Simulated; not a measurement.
# GaTiFe2, r2SCAN: a self-consistent calculation at fixed positions

Program: an electronic-structure code (development build), plane waves with its own PAW datasets. The cell is strained, with displaced atoms. It was generated, and needn't be a real material.

## Input

Lengths are in Å, energies in eV and positions fractional. Keys for the starting density, mixing and convergence are left out.

```yaml
crystal:
  lattice:
    - [0.002222, 2.991018, 2.982583]
    - [2.99238, -0.001983, 2.986789]
    - [2.991727, 2.994571, -0.00133]
  atoms:
    - { symbol: Ga, position: [0.005334, 0.968833, 0.967717] }
    - { symbol: Ti, position: [0.534063, 0.479678, 0.516422] }
    - { symbol: Fe, position: [0.239482, 0.250626, 0.274443] }
    - { symbol: Fe, position: [0.722076, 0.766316, 0.729465] }
kpoints:
  mp_grid: { grid: [5, 5, 5], shift: [0.5, 0.5, 0.5] }
magnetization:
  spin_polarized: false
scf:
  occupations: { method: fermi_dirac, width: 0.0104 }
  lower_state_search: "off"
hamiltonian:
  pseudopotentials: { kind: paw }
  xc: r2scan
basis:
  ecutwfc: 500
```

## Result

- Free energy: -15266.2386 eV per cell, -3816.5597 eV per atom (its zero depends on the PAW datasets)
- Energy extrapolated to zero smearing: -15266.2376 eV per cell
- Valence electrons: 57
- k-points at the start of the run: 63
- Spin: not polarised

Electrons near each atom are the smooth valence density's integral over a sphere (radii in Å: Ga 1.40, Ti 1.40, Fe 1.40). The spheres may overlap, only waves up to 11 Å⁻¹ are summed, and the values aren't ionic charges.

| Atom | Electrons |
|---|---|
| Ga 1 | 12.50 |
| Ti 2 | 11.15 |
| Fe 3 | 15.89 |
| Fe 4 | 15.92 |

Long-wave Fourier components of the smooth valence density, as the integral over the cell of the density times exp(-iG·r), in electrons:

| h k l | d, Å | Re | Im |
|---|---|---|---|
| 0 1 0 | 3.455 | 2.81 | 0.80 |
| 0 0 1 | 3.454 | -1.97 | 2.86 |
| 1 1 1 | 3.452 | 4.85 | 5.25 |
| 1 0 0 | 3.449 | 0.54 | 1.25 |
| 1 0 1 | 2.994 | -6.50 | -3.21 |
| 0 1 1 | 2.991 | -7.13 | 5.24 |
| 1 1 0 | 2.985 | -6.65 | -0.73 |
| 1 1 2 | 2.116 | 27.9 | 3.14 |
| 0 1 -1 | 2.116 | 29.5 | 0.41 |
| 1 -1 0 | 2.115 | 29.1 | -0.30 |
| 1 2 1 | 2.114 | 28.7 | 3.56 |
| 2 1 1 | 2.112 | 28.5 | 3.38 |
| 1 0 -1 | 2.112 | 29.5 | 0.09 |
| 1 0 2 | 1.806 | 7.10 | 4.52 |

This state isn't known to be the ground state. Spin polarisation was switched off, and a magnetic state may lie much lower.
